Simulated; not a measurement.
# Sb2TeSe2, r2SCAN: a self-consistent calculation at fixed positions

Program: an electronic-structure code (development build), plane waves with its own PAW datasets. The cell is a slab in vacuum. It was generated, and needn't be a real material.

## Input

Lengths are in Å, energies in eV and positions fractional. Keys for the starting density, mixing and convergence are left out.

```yaml
crystal:
  lattice:
    - [10.049469, 0.0, 0.0]
    - [-0.813707, 4.054466, 0.0]
    - [0.0, 0.0, 20.38809974]
  atoms:
    - { symbol: Sb, position: [0.141649, 0.80059, 0.57431387] }
    - { symbol: Sb, position: [0.759997, 0.61249, 0.42568613] }
    - { symbol: Te, position: [0.601065, 0.558755, 0.54393975] }
    - { symbol: Se, position: [0.321217, 0.894142, 0.47097976] }
    - { symbol: Se, position: [0.984879, 0.165122, 0.50480144] }
kpoints:
  mp_grid: { grid: [2, 5, 1], shift: [0.0, 0.0, 0.0] }
magnetization:
  spin_polarized: false
scf:
  occupations: { method: fermi_dirac }
hamiltonian:
  pseudopotentials: { kind: paw }
  xc: r2scan
basis:
  ecutwfc: 500
```

## Result

- Free energy: -30946.1806 eV per cell, -6189.2361 eV per atom (its zero depends on the PAW datasets)
- Energy extrapolated to zero smearing: -30946.1068 eV per cell
- Valence electrons: 78
- k-points at the start of the run: 6
- Spin: not polarised

Electrons near each atom are the smooth valence density's integral over a sphere (radii in Å: Sb 1.40, Te 1.40, Se 1.40). The spheres may overlap, only waves up to 11 Å⁻¹ are summed, and the values aren't ionic charges.

| Atom | Electrons |
|---|---|
| Sb 1 | 12.80 |
| Sb 2 | 12.78 |
| Te 3 | 13.86 |
| Se 4 | 14.66 |
| Se 5 | 14.74 |

Long-wave Fourier components of the smooth valence density, as the integral over the cell of the density times exp(-iG·r), in electrons:

| h k l | d, Å | Re | Im |
|---|---|---|---|
| 0 0 1 | 20.388 | -73.0 | 1.87 |
| 0 0 2 | 10.194 | 59.5 | -3.32 |
| 1 0 0 | 9.853 | 6.22 | -0.37 |
| 1 0 1 | 8.871 | 0.31 | 2.75 |
| 1 0 -1 | 8.871 | -11.7 | -1.06 |
| 1 0 2 | 7.085 | -5.12 | -5.26 |
| 1 0 -2 | 7.085 | 13.9 | 1.07 |
| 0 0 3 | 6.796 | -41.4 | 4.06 |
| 1 0 3 | 5.594 | 6.12 | 7.14 |
| 1 0 -3 | 5.594 | -11.9 | 0.27 |
| 0 0 4 | 5.097 | 22.9 | -4.01 |
| 2 0 0 | 4.926 | -5.65 | -9.05 |
| 2 0 1 | 4.789 | 14.9 | 14.6 |
| 2 0 -1 | 4.789 | -6.79 | 0.46 |

This state isn't known to be the ground state.
